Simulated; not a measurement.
# Ni2Si2Nd, r2SCAN: a self-consistent calculation at fixed positions

Program: an electronic-structure code (development build), plane waves with its own PAW datasets. The cell is a known structure type with other elements put in, at an estimated volume. It was generated, and needn't be a real material.

## Input

Lengths are in Å, energies in eV and positions fractional. Keys for the starting density, mixing and convergence are left out.

```yaml
crystal:
  lattice:
    - [0.0, 4.055644, 0.0]
    - [4.055644, 0.0, 0.0]
    - [2.027822, 2.027822, -4.685453]
  atoms:
    - { symbol: Ni, position: [0.75, 0.25, 0.5] }
    - { symbol: Ni, position: [0.25, 0.75, 0.5] }
    - { symbol: Si, position: [0.375, 0.375, 0.25] }
    - { symbol: Si, position: [0.625, 0.625, 0.75] }
    - { symbol: Nd, position: [0.0, 0.0, 0.0] }
kpoints:
  mp_grid: { grid: [5, 5, 4], shift: [0.0, 0.0, 0.5] }
magnetization:
  spin_polarized: false
scf:
  occupations: { method: fermi_dirac }
  lower_state_search: standard
hamiltonian:
  pseudopotentials: { kind: paw }
  xc: r2scan
basis:
  ecutwfc: 500
```

## Result

- Free energy: -20315.2775 eV per cell, -4063.0555 eV per atom (its zero depends on the PAW datasets)
- Energy extrapolated to zero smearing: -20315.1041 eV per cell
- Valence electrons: 58
- k-points at the start of the run: 30
- Spin: not polarised

Electrons near each atom are the smooth valence density's integral over a sphere (radii in Å: Ni 1.38, Si 1.40, Nd 1.40). The spheres may overlap, only waves up to 11 Å⁻¹ are summed, and the values aren't ionic charges.

| Atom | Electrons |
|---|---|
| Ni 1 | 17.92 |
| Ni 2 | 17.92 |
| Si 3 | 3.69 |
| Si 4 | 3.69 |
| Nd 5 | 11.54 |

Long-wave Fourier components of the smooth valence density, as its integral over the cell times exp(-iG·r), in electrons:

| h k l | d, Å | Re | Im |
|---|---|---|---|
| 0 0 1 | 4.686 | -22.0 | 0.00 |
| 0 1 0 | 3.722 | 5.73 | 0.00 |
| 0 1 1 | 3.722 | 5.73 | 0.00 |
| 1 0 0 | 3.722 | 5.73 | 0.00 |
| 1 0 1 | 3.722 | 5.73 | 0.00 |
| 1 1 1 | 2.868 | -18.8 | 0.00 |
| 1 -1 0 | 2.868 | -18.8 | 0.00 |
| 0 1 2 | 2.475 | 5.58 | 0.00 |
| 0 1 -1 | 2.475 | 5.58 | 0.00 |
| 1 0 2 | 2.475 | 5.58 | 0.00 |
| 1 0 -1 | 2.475 | 5.58 | 0.00 |
| 1 1 0 | 2.446 | 29.1 | 0.00 |
| 1 1 2 | 2.446 | 29.1 | 0.00 |
| 1 -1 1 | 2.446 | 29.1 | 0.00 |

This state isn't known to be the ground state.
